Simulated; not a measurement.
# Be8B4, PBE: a self-consistent calculation at fixed positions

Program: an electronic-structure code (development build), plane waves with its own PAW datasets. The cell is a crystal's, with a point defect. It was generated, and needn't be a real material.

## Input

Lengths are in Å, energies in eV and positions fractional. Keys for the starting density, mixing and convergence are left out.

```yaml
crystal:
  lattice:
    - [-4.739033, 2.293239, 2.389682]
    - [2.34507, -2.387343, 4.824575]
    - [2.415783, 2.409867, -0.024095]
  atoms:
    - { symbol: Be, position: [0.123731, 0.185971, 0.569517] }
    - { symbol: Be, position: [0.133187, 0.687533, 0.063125] }
    - { symbol: Be, position: [0.629716, 0.935504, 0.819678] }
    - { symbol: B, position: [0.627537, 0.438729, 0.319216] }
    - { symbol: Be, position: [0.378625, 0.565435, 0.69048] }
    - { symbol: Be, position: [0.378858, 0.067378, 0.189942] }
    - { symbol: Be, position: [0.869622, 0.30925, 0.951772] }
    - { symbol: Be, position: [0.880393, 0.813125, 0.436886] }
    - { symbol: B, position: [0.005985, 0.005312, 0.998648] }
    - { symbol: B, position: [0.004068, 0.504225, 0.502677] }
    - { symbol: B, position: [0.499153, 0.74836, 0.247316] }
    - { symbol: Be, position: [0.501829, 0.253655, 0.743953] }
kpoints:
  mp_grid: { grid: [4, 3, 6], shift: [0.5, 0.0, 0.5] }
magnetization:
  spin_polarized: false
scf:
  occupations: { method: fermi_dirac }
  lower_state_search: "off"
hamiltonian:
  pseudopotentials: { kind: paw }
  xc: pbe
basis:
  ecutwfc: 420
```

## Result

- Free energy: -1362.8282 eV per cell, -113.5690 eV per atom (its zero depends on the PAW datasets)
- Energy extrapolated to zero smearing: -1362.7776 eV per cell
- Valence electrons: 28
- k-points at the start of the run: 36
- Spin: not polarised

Electrons near each atom are the smooth valence density's integral over a sphere (radii in Å: Be 1.31, B 1.15). The spheres may overlap, only waves up to 11 Å⁻¹ are summed, and the values aren't ionic charges.

| Atom | Electrons |
|---|---|
| Be 1 | 2.24 |
| Be 2 | 2.26 |
| Be 3 | 2.20 |
| B 4 | 2.59 |
| Be 5 | 2.21 |
| Be 6 | 2.17 |
| Be 7 | 2.18 |
| Be 8 | 2.20 |
| B 9 | 2.90 |
| B 10 | 2.87 |
| B 11 | 2.90 |
| Be 12 | 2.58 |

Long-wave Fourier components of the smooth valence density, as its integral over the cell times exp(-iG·r), in electrons:

| h k l | d, Å | Re | Im |
|---|---|---|---|
| 0 1 0 | 5.796 | -0.88 | 0.58 |
| 1 0 0 | 5.439 | 0.26 | 0.55 |
| 1 -1 0 | 4.326 | 0.38 | 0.10 |
| 1 1 0 | 3.684 | 0.98 | -1.20 |
| 1 0 -1 | 3.265 | -0.32 | -1.55 |
| 0 0 1 | 3.246 | -0.27 | -1.49 |
| 0 1 -1 | 2.906 | 1.30 | -0.55 |
| 0 2 0 | 2.898 | 1.16 | 0.27 |
| 1 -1 -1 | 2.890 | 1.17 | 0.58 |
| 1 1 -1 | 2.801 | 4.27 | 0.53 |
| 0 1 1 | 2.764 | 4.16 | 0.69 |
| 1 -2 0 | 2.746 | 4.23 | 0.82 |
| 2 0 0 | 2.720 | 3.94 | -0.88 |
| 2 -1 0 | 2.629 | 0.32 | -0.06 |

This state isn't known to be the ground state.
